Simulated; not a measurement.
# Au2Sn2Ca2, PBE: a self-consistent calculation at fixed positions

Program: an electronic-structure code (development build), plane waves with its own PAW datasets. The cell is a crystal's, with a point defect. It was generated, and needn't be a real material.

## Input

Lengths are in Å, energies in eV and positions fractional. Keys for the starting density, mixing and convergence are left out.

```yaml
crystal:
  lattice:
    - [-2.258459, 3.565977, 3.573591]
    - [4.524276, -0.143938, 0.135691]
    - [2.031535, 3.586436, -3.723701]
  atoms:
    - { symbol: Au, position: [0.890493, 0.66113, 0.503906] }
    - { symbol: Sn, position: [0.459803, 0.659643, 0.116268] }
    - { symbol: Au, position: [0.341702, 0.036184, 0.343317] }
    - { symbol: Sn, position: [0.715261, 0.034278, 0.6622] }
    - { symbol: Ca, position: [0.281189, 0.292938, 0.720855] }
    - { symbol: Ca, position: [0.862889, 0.371196, 0.137996] }
kpoints:
  mp_grid: { grid: [4, 5, 4], shift: [0.5, 0.5, 0.0] }
magnetization:
  spin_polarized: false
scf:
  occupations: { method: fermi_dirac }
  lower_state_search: "off"
hamiltonian:
  pseudopotentials: { kind: paw }
  xc: pbe
basis:
  ecutwfc: 420
```

## Result

- Free energy: -41981.6531 eV per cell, -6996.9422 eV per atom (its zero depends on the PAW datasets)
- Energy extrapolated to zero smearing: -41981.6098 eV per cell
- Valence electrons: 86
- k-points at the start of the run: 40
- Spin: not polarised

Electrons near each atom are the smooth valence density's integral over a sphere (radii in Å: Au 1.40, Sn 1.40, Ca 1.40). The spheres may overlap, only waves up to 11 Å⁻¹ are summed, and the values aren't ionic charges.

| Atom | Electrons |
|---|---|
| Au 1 | 18.21 |
| Sn 2 | 12.59 |
| Au 3 | 18.28 |
| Sn 4 | 12.76 |
| Ca 5 | 8.66 |
| Ca 6 | 8.71 |

Long-wave Fourier components of the smooth valence density, as its integral over the cell times exp(-iG·r), in electrons:

| h k l | d, Å | Re | Im |
|---|---|---|---|
| 0 0 1 | 5.250 | -18.8 | -9.14 |
| 1 0 0 | 5.043 | -6.15 | 3.22 |
| 0 1 0 | 3.961 | 4.12 | 3.55 |
| 1 -1 0 | 3.924 | -4.15 | -8.76 |
| 1 -1 -1 | 3.757 | 12.3 | 12.7 |
| 0 1 1 | 3.712 | -4.64 | -2.87 |
| 1 0 -1 | 3.709 | -0.17 | -11.0 |
| 1 0 1 | 3.569 | -18.0 | 1.72 |
| 0 1 -1 | 2.801 | -14.7 | -5.23 |
| 1 -1 1 | 2.757 | -10.1 | 25.8 |
| 1 1 0 | 2.661 | -16.1 | -4.31 |
| 2 -1 0 | 2.628 | -8.50 | -19.2 |
| 0 0 2 | 2.625 | -1.70 | -11.5 |
| 2 -1 -1 | 2.601 | -10.9 | -4.61 |

This state isn't known to be the ground state.
